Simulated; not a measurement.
# O2CrAu2, a composed functional: a self-consistent calculation at fixed positions

Program: an electronic-structure code (development build), plane waves with its own PAW datasets. The cell is a known structure type with other elements put in, at an estimated volume. It was generated, and needn't be a real material.

## Input

Lengths are in Å, energies in eV and positions fractional. Keys for the starting density, mixing and convergence are left out.

```yaml
crystal:
  lattice:
    - [0.0, 3.416275, 0.0]
    - [3.416275, 0.0, 0.0]
    - [1.708138, 1.708138, -5.697719]
  atoms:
    - { symbol: O, position: [0.136, 0.136, 0.728] }
    - { symbol: O, position: [0.864, 0.864, 0.272] }
    - { symbol: Cr, position: [0.0, 0.0, 0.0] }
    - { symbol: Au, position: [0.343, 0.343, 0.314] }
    - { symbol: Au, position: [0.657, 0.657, 0.686] }
kpoints:
  mp_grid: { grid: [6, 6, 3], shift: [0.0, 0.0, 0.0] }
magnetization:
  spin_polarized: false
scf:
  occupations: { method: fermi_dirac }
  lower_state_search: "off"
hamiltonian:
  pseudopotentials: { kind: paw }
  xc: { exchange: { pbe: 0.74, rpw86: 0.26 }, correlation: lyp }
basis:
  ecutwfc: 420
```

## Result

- Free energy: -30827.3118 eV per cell, -6165.4624 eV per atom (its zero depends on the PAW datasets)
- Energy extrapolated to zero smearing: -30827.2443 eV per cell
- Valence electrons: 64
- k-points at the start of the run: 34
- Spin: not polarised

Electrons near each atom are the smooth valence density's integral over a sphere (radii in Å: O 0.95, Cr 1.40, Au 1.40). The spheres may overlap, only waves up to 11 Å⁻¹ are summed, and the values aren't ionic charges.

| Atom | Electrons |
|---|---|
| O 1 | 5.89 |
| O 2 | 5.89 |
| Cr 3 | 15.93 |
| Au 4 | 17.75 |
| Au 5 | 17.75 |

Long-wave Fourier components of the smooth valence density, as its integral over the cell times exp(-iG·r), in electrons:

| h k l | d, Å | Re | Im |
|---|---|---|---|
| 0 0 1 | 5.698 | -2.06 | 0.00 |
| 0 1 0 | 3.272 | 1.98 | 0.00 |
| 0 1 1 | 3.272 | 1.98 | 0.00 |
| 1 0 0 | 3.272 | 1.98 | 0.00 |
| 1 0 1 | 3.272 | 1.98 | 0.00 |
| 0 0 2 | 2.849 | -14.7 | 0.00 |
| 0 1 -1 | 2.540 | 21.3 | 0.00 |
| 1 0 -1 | 2.540 | 21.3 | 0.00 |
| 0 1 2 | 2.540 | 21.3 | 0.00 |
| 1 0 2 | 2.540 | 21.3 | 0.00 |
| 1 1 1 | 2.416 | 34.2 | 0.00 |
| 1 -1 0 | 2.416 | 34.2 | 0.00 |
| 1 1 0 | 2.224 | -0.11 | 0.00 |
| 1 1 2 | 2.224 | -0.11 | 0.00 |

This state isn't known to be the ground state.
